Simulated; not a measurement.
# TmF2Si2, r2SCAN: a self-consistent calculation at fixed positions

Program: an electronic-structure code (development build), plane waves with its own PAW datasets. The cell is a known structure type with other elements put in, at an estimated volume. It was generated, and needn't be a real material.

## Input

Lengths are in Å, energies in eV and positions fractional. Keys for the starting density, mixing and convergence are left out.

```yaml
crystal:
  lattice:
    - [0.0, 3.999522, 0.0]
    - [3.999522, 0.0, 0.0]
    - [1.999761, 1.999761, -4.822264]
  atoms:
    - { symbol: Tm, position: [0.0, 0.0, 0.0] }
    - { symbol: F, position: [0.75, 0.25, 0.5] }
    - { symbol: F, position: [0.25, 0.75, 0.5] }
    - { symbol: Si, position: [0.375, 0.375, 0.25] }
    - { symbol: Si, position: [0.625, 0.625, 0.75] }
kpoints:
  mp_grid: { grid: [5, 5, 4], shift: [0.0, 0.0, 0.5] }
magnetization:
  spin_polarized: false
scf:
  occupations: { method: cold, width: 0.1717 }
hamiltonian:
  pseudopotentials: { kind: paw }
  xc: r2scan
basis:
  ecutwfc: 500
```

## Result

- Free energy: -15817.2812 eV per cell, -3163.4562 eV per atom (its zero depends on the PAW datasets)
- Energy extrapolated to zero smearing: -15817.2803 eV per cell
- Valence electrons: 45
- k-points at the start of the run: 50 (the crystal's symmetry wasn't imposed)
- Spin: not polarised

Electrons near each atom are the smooth valence density's integral over a sphere (radii in Å: Tm 1.40, F 0.96, Si 1.40). The spheres may overlap, only waves up to 11 Å⁻¹ are summed, and the values aren't ionic charges.

| Atom | Electrons |
|---|---|
| Tm 1 | 20.80 |
| F 2 | 6.69 |
| F 3 | 6.69 |
| Si 4 | 3.12 |
| Si 5 | 3.12 |

Long-wave Fourier components of the smooth valence density, as its integral over the cell times exp(-iG·r), in electrons:

| h k l | d, Å | Re | Im |
|---|---|---|---|
| 0 0 1 | 4.822 | 6.98 | 0.00 |
| 0 1 0 | 3.694 | 15.0 | 0.00 |
| 0 1 1 | 3.694 | 15.0 | 0.00 |
| 1 0 0 | 3.694 | 15.0 | 0.00 |
| 1 0 1 | 3.694 | 15.0 | 0.00 |
| 1 1 1 | 2.828 | 6.22 | 0.00 |
| 1 -1 0 | 2.828 | 6.21 | 0.00 |
| 0 1 2 | 2.506 | 14.7 | 0.00 |
| 0 1 -1 | 2.506 | 14.7 | 0.00 |
| 1 0 2 | 2.506 | 14.7 | 0.00 |
| 1 0 -1 | 2.506 | 14.7 | 0.00 |
| 1 1 0 | 2.439 | 23.5 | 0.00 |
| 1 1 2 | 2.439 | 23.5 | 0.00 |
| 1 -1 1 | 2.439 | 23.5 | 0.00 |

This state isn't known to be the ground state.
